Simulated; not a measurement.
# Br4, PBEsol: a self-consistent calculation at fixed positions

Program: an electronic-structure code (development build), plane waves with its own PAW datasets. The cell is a known structure type with other elements put in, at an estimated volume. It was generated, and needn't be a real material.

## Input

Lengths are in Å, energies in eV and positions fractional. Keys for the starting density, mixing and convergence are left out.

```yaml
crystal:
  lattice:
    - [3.243079, 2.319599, 0.0]
    - [3.243079, -2.319599, 0.0]
    - [0.0, 0.0, -8.605957]
  atoms:
    - { symbol: Br, position: [0.1237, 0.8763, 0.8975] }
    - { symbol: Br, position: [0.3763, 0.6237, 0.3975] }
    - { symbol: Br, position: [0.8763, 0.1237, 0.1025] }
    - { symbol: Br, position: [0.6237, 0.3763, 0.6025] }
kpoints:
  mp_grid: { grid: [5, 5, 2], shift: [0.5, 0.5, 0.5] }
magnetization:
  spin_polarized: false
scf:
  occupations: { method: fermi_dirac }
  lower_state_search: "off"
hamiltonian:
  pseudopotentials: { kind: paw }
  xc: pbesol
basis:
  ecutwfc: 420
```

## Result

- Free energy: -10944.7938 eV per cell, -2736.1984 eV per atom (its zero depends on the PAW datasets)
- Energy extrapolated to zero smearing: -10944.7938 eV per cell
- Valence electrons: 28
- k-points at the start of the run: 9
- Spin: not polarised

Electrons near each atom are the smooth valence density's integral over a sphere (radii in Å: Br 1.40). The spheres may overlap, only waves up to 11 Å⁻¹ are summed, and the values aren't ionic charges.

| Atom | Electrons |
|---|---|
| Br 1 | 6.23 |
| Br 2 | 6.23 |
| Br 3 | 6.23 |
| Br 4 | 6.23 |

Long-wave Fourier components of the smooth valence density, as its integral over the cell times exp(-iG·r), in electrons:

| h k l | d, Å | Re | Im |
|---|---|---|---|
| 0 0 2 | 4.303 | 5.03 | 0.00 |
| 1 0 1 | 3.456 | 7.86 | 0.00 |
| 1 0 -1 | 3.456 | 7.86 | 0.00 |
| 0 1 1 | 3.456 | 7.86 | 0.00 |
| 0 1 -1 | 3.456 | 7.86 | 0.00 |
| 1 1 0 | 3.243 | 12.3 | 0.00 |
| 0 1 2 | 2.837 | -6.79 | 0.00 |
| 0 1 -2 | 2.837 | 6.79 | 0.00 |
| 1 0 2 | 2.837 | 6.79 | 0.00 |
| 1 0 -2 | 2.837 | -6.79 | 0.00 |
| 1 1 2 | 2.590 | 2.36 | 0.00 |
| 1 1 -2 | 2.590 | 2.36 | 0.00 |
| 1 -1 0 | 2.320 | 0.27 | 0.00 |
| 0 1 3 | 2.284 | -1.79 | 0.00 |

This state isn't known to be the ground state.
